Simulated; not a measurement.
# H2PtRb2, a composed functional: a self-consistent calculation at fixed positions

Program: an electronic-structure code (development build), plane waves with its own PAW datasets. The cell is a known structure type with other elements put in, at an estimated volume. It was generated, and needn't be a real material.

## Input

Lengths are in Å, energies in eV and positions fractional. Keys for the starting density, mixing and convergence are left out.

```yaml
crystal:
  lattice:
    - [5.387221, 0.0, 0.0]
    - [-2.693611, 4.665473, 0.0]
    - [0.0, 0.0, 5.242426]
  atoms:
    - { symbol: H, position: [0.0, 0.0, 0.3794] }
    - { symbol: H, position: [0.0, 0.0, 0.6206] }
    - { symbol: Pt, position: [0.0, 0.0, 0.0] }
    - { symbol: Rb, position: [0.3333, 0.6667, 0.2758] }
    - { symbol: Rb, position: [0.6667, 0.3333, 0.7242] }
kpoints:
  mp_grid: { grid: [3, 3, 2], shift: [0, 0, 0] }
magnetization:
  spin_polarized: false
scf:
  occupations: { method: fermi_dirac, width: 0.0248 }
hamiltonian:
  pseudopotentials: { kind: paw }
  xc:
    exchange: pbe
    correlation: pbe
    exx: { coeff: 0.449, omega: 0.117 }
basis:
  ecutwfc: 420
```

## Result

The hybrid ran on the mesh above. Its free energy and density were then corrected to a 4×4×4 mesh, by adding the change that a PBE run showed between the two meshes.

- Free energy: -19102.4594 eV per cell, -3820.4919 eV per atom (its zero depends on the PAW datasets)
- Valence electrons: 38
- k-points at the start of the run: 8
- Spin: not polarised

Electrons near each atom are the smooth valence density's integral over a sphere (radii in Å: H 0.66, Pt 1.40, Rb 1.40). The spheres may overlap, only waves up to 11 Å⁻¹ are summed, and the values aren't ionic charges.

| Atom | Electrons |
|---|---|
| H 1 | 0.60 |
| H 2 | 0.60 |
| Pt 3 | 16.95 |
| Rb 4 | 7.47 |
| Rb 5 | 7.47 |

Long-wave Fourier components of the smooth valence density, as its integral over the cell times exp(-iG·r), in electrons:

| h k l | d, Å | Re | Im |
|---|---|---|---|
| 0 0 1 | 5.242 | 12.0 | 0.00 |
| 1 0 0 | 4.665 | 10.5 | 0.00 |
| 0 1 0 | 4.665 | 10.5 | 0.00 |
| 1 -1 0 | 4.665 | 10.4 | 0.00 |
| 1 0 1 | 3.485 | 3.60 | 0.00 |
| 1 0 -1 | 3.485 | 20.6 | 0.00 |
| 0 1 1 | 3.485 | 20.6 | 0.00 |
| 0 1 -1 | 3.485 | 3.60 | 0.00 |
| 1 -1 1 | 3.485 | 20.6 | 0.00 |
| 1 -1 -1 | 3.485 | 3.61 | 0.00 |
| 1 1 0 | 2.694 | 18.1 | 0.00 |
| 2 -1 0 | 2.694 | 18.1 | 0.00 |
| 1 -2 0 | 2.694 | 18.1 | 0.00 |
| 0 0 2 | 2.621 | 2.88 | 0.00 |

This state isn't known to be the ground state.
